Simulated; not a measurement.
# CmO, a composed functional: a self-consistent calculation at fixed positions

Program: an electronic-structure code (development build), plane waves with its own PAW datasets. The cell is strained, with displaced atoms. It was generated, and needn't be a real material.

## Input

Lengths are in Å, energies in eV and positions fractional. Keys for the starting density, mixing and convergence are left out.

```yaml
crystal:
  lattice:
    - [0.040472, 2.385833, 2.50622]
    - [2.56033, -0.010656, 2.557349]
    - [2.558137, 2.434768, -0.008463]
  atoms:
    - { symbol: Cm, position: [0.989393, 0.994077, 0.008252], spin: 7.0 }
    - { symbol: O, position: [0.519144, 0.491933, 0.486082], spin: 0.0 }
kpoints:
  mp_grid: { grid: [6, 6, 6], shift: [0, 0, 0] }
magnetization:
  spin_polarized: true
scf:
  occupations: { method: gaussian, width: 0.0522 }
hamiltonian:
  pseudopotentials: { kind: paw }
  xc:
    exchange: hjs_pbesol
    correlation: pbesol
    exx: { coeff: 0.22, omega: 0.218 }
basis:
  ecutwfc: 420
```

## Result

- Free energy: -16601.5249 eV per cell, -8300.7624 eV per atom (its zero depends on the PAW datasets)
- Energy extrapolated to zero smearing: -16601.5247 eV per cell
- Valence electrons: 24
- k-points at the start of the run: 112
- Spin: collinear
- Total spin moment of the cell: about 7.1 μB

Electrons near each atom are the smooth valence density's integral over a sphere (radii in Å: Cm 1.40, O 0.95). The spheres may overlap, only waves up to 11 Å⁻¹ are summed, and the values aren't ionic charges. The spin moments are the program's own, from other spheres that don't overlap.

| Atom | Electrons | Spin moment, μB |
|---|---|---|
| Cm 1 | 15.48 | 6.44 |
| O 2 | 5.67 | 0.00 |

Long-wave Fourier components of the smooth valence density, as the integral over the cell of the density times exp(-iG·r), in electrons:

| h k l | d, Å | Re | Im |
|---|---|---|---|
| 0 1 0 | 2.905 | 4.88 | 0.12 |
| 0 0 1 | 2.904 | 4.89 | -0.86 |
| 1 1 1 | 2.888 | 4.83 | 0.40 |
| 1 0 0 | 2.827 | 4.70 | 1.11 |
| 0 1 1 | 2.538 | 11.8 | 0.43 |
| 1 1 0 | 2.535 | 11.8 | 0.54 |
| 1 0 1 | 2.415 | 11.1 | -0.02 |
| 1 2 1 | 1.809 | 7.01 | 0.57 |
| 1 0 -1 | 1.779 | 6.70 | -0.02 |
| 0 1 -1 | 1.770 | 6.69 | 0.28 |
| 1 1 2 | 1.764 | 6.64 | 0.26 |
| 1 -1 0 | 1.736 | 6.39 | -0.29 |
| 2 1 1 | 1.728 | 6.32 | 0.23 |
| 1 2 0 | 1.537 | 1.08 | 0.45 |

This state isn't known to be the ground state. An open f shell has many self-consistent states, and a run often ends in a higher one.
